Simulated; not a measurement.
# La2Zn4, a composed functional: a self-consistent calculation at fixed positions

Program: an electronic-structure code (development build), plane waves with its own PAW datasets. The cell is a known structure type with other elements put in, at an estimated volume. It was generated, and needn't be a real material.

## Input

Lengths are in Å, energies in eV and positions fractional. Keys for the starting density, mixing and convergence are left out.

```yaml
crystal:
  lattice:
    - [0.0, 4.05651, 4.05651]
    - [4.05651, 0.0, 4.05651]
    - [4.05651, 4.05651, 0.0]
  atoms:
    - { symbol: La, position: [0.0, 0.0, 0.0] }
    - { symbol: La, position: [0.25, 0.25, 0.25] }
    - { symbol: Zn, position: [0.625, 0.625, 0.625] }
    - { symbol: Zn, position: [0.125, 0.625, 0.625] }
    - { symbol: Zn, position: [0.625, 0.625, 0.125] }
    - { symbol: Zn, position: [0.625, 0.125, 0.625] }
kpoints:
  mp_grid: { grid: [4, 4, 4], shift: [0.0, 0.0, 0.0] }
magnetization:
  spin_polarized: false
scf:
  occupations: { method: fermi_dirac }
  lower_state_search: "off"
hamiltonian:
  pseudopotentials: { kind: paw }
  xc: { exchange: r2scan, correlation: pbe }
basis:
  ecutwfc: 500
```

## Result

- Free energy: -25829.9684 eV per cell, -4304.9947 eV per atom (its zero depends on the PAW datasets)
- Energy extrapolated to zero smearing: -25829.8956 eV per cell
- Valence electrons: 70
- k-points at the start of the run: 8
- Spin: not polarised

Electrons near each atom are the smooth valence density's integral over a sphere (radii in Å: La 1.40, Zn 1.40). The spheres may overlap, only waves up to 11 Å⁻¹ are summed, and the values aren't ionic charges.

| Atom | Electrons |
|---|---|
| La 1 | 8.19 |
| La 2 | 8.19 |
| Zn 3 | 11.09 |
| Zn 4 | 11.09 |
| Zn 5 | 11.09 |
| Zn 6 | 11.09 |

Long-wave Fourier components of the smooth valence density, as the integral over the cell of the density times exp(-iG·r), in electrons:

| h k l | d, Å | Re | Im |
|---|---|---|---|
| 0 0 1 | 4.684 | -7.56 | 7.56 |
| 0 1 0 | 4.684 | -7.56 | 7.56 |
| 1 0 0 | 4.684 | -7.56 | 7.56 |
| 1 1 1 | 4.684 | -7.56 | -7.56 |
| 0 1 -1 | 2.868 | 7.13 | 0.00 |
| 1 0 -1 | 2.868 | 7.13 | 0.00 |
| 1 1 2 | 2.868 | 7.13 | 0.00 |
| 1 2 1 | 2.868 | 7.13 | 0.00 |
| 1 -1 0 | 2.868 | 7.13 | 0.00 |
| 2 1 1 | 2.868 | 7.13 | 0.00 |
| 1 1 -1 | 2.446 | 13.2 | -13.2 |
| 1 2 0 | 2.446 | 13.2 | 13.2 |
| 2 1 0 | 2.446 | 13.2 | 13.2 |
| 2 2 1 | 2.446 | 13.2 | -13.2 |

This state isn't known to be the ground state.
